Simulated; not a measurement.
# O, PBE: a self-consistent calculation at fixed positions

Program: an electronic-structure code (development build), plane waves with its own PAW datasets. The system is an isolated atom, molecule or cluster in a periodic box.

## Input

Lengths are in Å, energies in eV and positions fractional. Keys for the starting density, mixing and convergence are left out.

```yaml
crystal:
  lattice:
    - [8.571132, 0.0, 0.0]
    - [0.0, 8.266358, 0.0]
    - [0.0, 0.0, 8.467631]
  atoms:
    - { symbol: O, position: [0.5, 0.5, 0.5], spin: 2.0 }
kpoints:
  mp_grid: { grid: [1, 1, 1], shift: [0.0, 0.0, 0.0] }
magnetization:
  spin_polarized: true
scf:
  occupations: { method: gaussian, width: 0.1258 }
hamiltonian:
  pseudopotentials: { kind: paw }
  xc: pbe
basis:
  ecutwfc: 420
```

## Result

- Free energy: -561.8430 eV per cell, -561.8430 eV per atom (its zero depends on the PAW datasets)
- Energy extrapolated to zero smearing: -561.8430 eV per cell
- Valence electrons: 6
- k-points at the start of the run: 1 (the crystal's symmetry wasn't imposed)
- Spin: collinear
- Total spin moment of the cell: about 2.0 μB

Electrons near each atom are the smooth valence density's integral over a sphere (radii in Å: O 0.95). The spheres may overlap, only waves up to 11 Å⁻¹ are summed, and the values aren't ionic charges. The spin moments are the program's own, from other spheres that don't overlap.

| Atom | Electrons | Spin moment, μB |
|---|---|---|
| O 1 | 5.02 | 2.00 |

Long-wave Fourier components of the smooth valence density, as its integral over the cell times exp(-iG·r), in electrons:

| h k l | d, Å | Re | Im |
|---|---|---|---|
| 1 0 0 | 8.571 | -5.70 | 0.00 |
| 0 0 1 | 8.468 | -5.72 | 0.00 |
| 0 1 0 | 8.266 | -5.71 | 0.00 |
| 1 0 1 | 6.024 | 5.40 | 0.00 |
| 1 0 -1 | 6.024 | 5.48 | 0.00 |
| 1 1 0 | 5.950 | 5.47 | 0.00 |
| 1 -1 0 | 5.950 | 5.39 | 0.00 |
| 0 1 1 | 5.915 | 5.48 | 0.00 |
| 0 1 -1 | 5.915 | 5.44 | 0.00 |
| 1 1 1 | 4.868 | -5.21 | 0.00 |
| 1 1 -1 | 4.868 | -5.25 | 0.00 |
| 1 -1 1 | 4.868 | -5.10 | 0.00 |
| 1 -1 -1 | 4.868 | -5.21 | 0.00 |
| 2 0 0 | 4.286 | 4.91 | 0.00 |

This state isn't known to be the ground state.
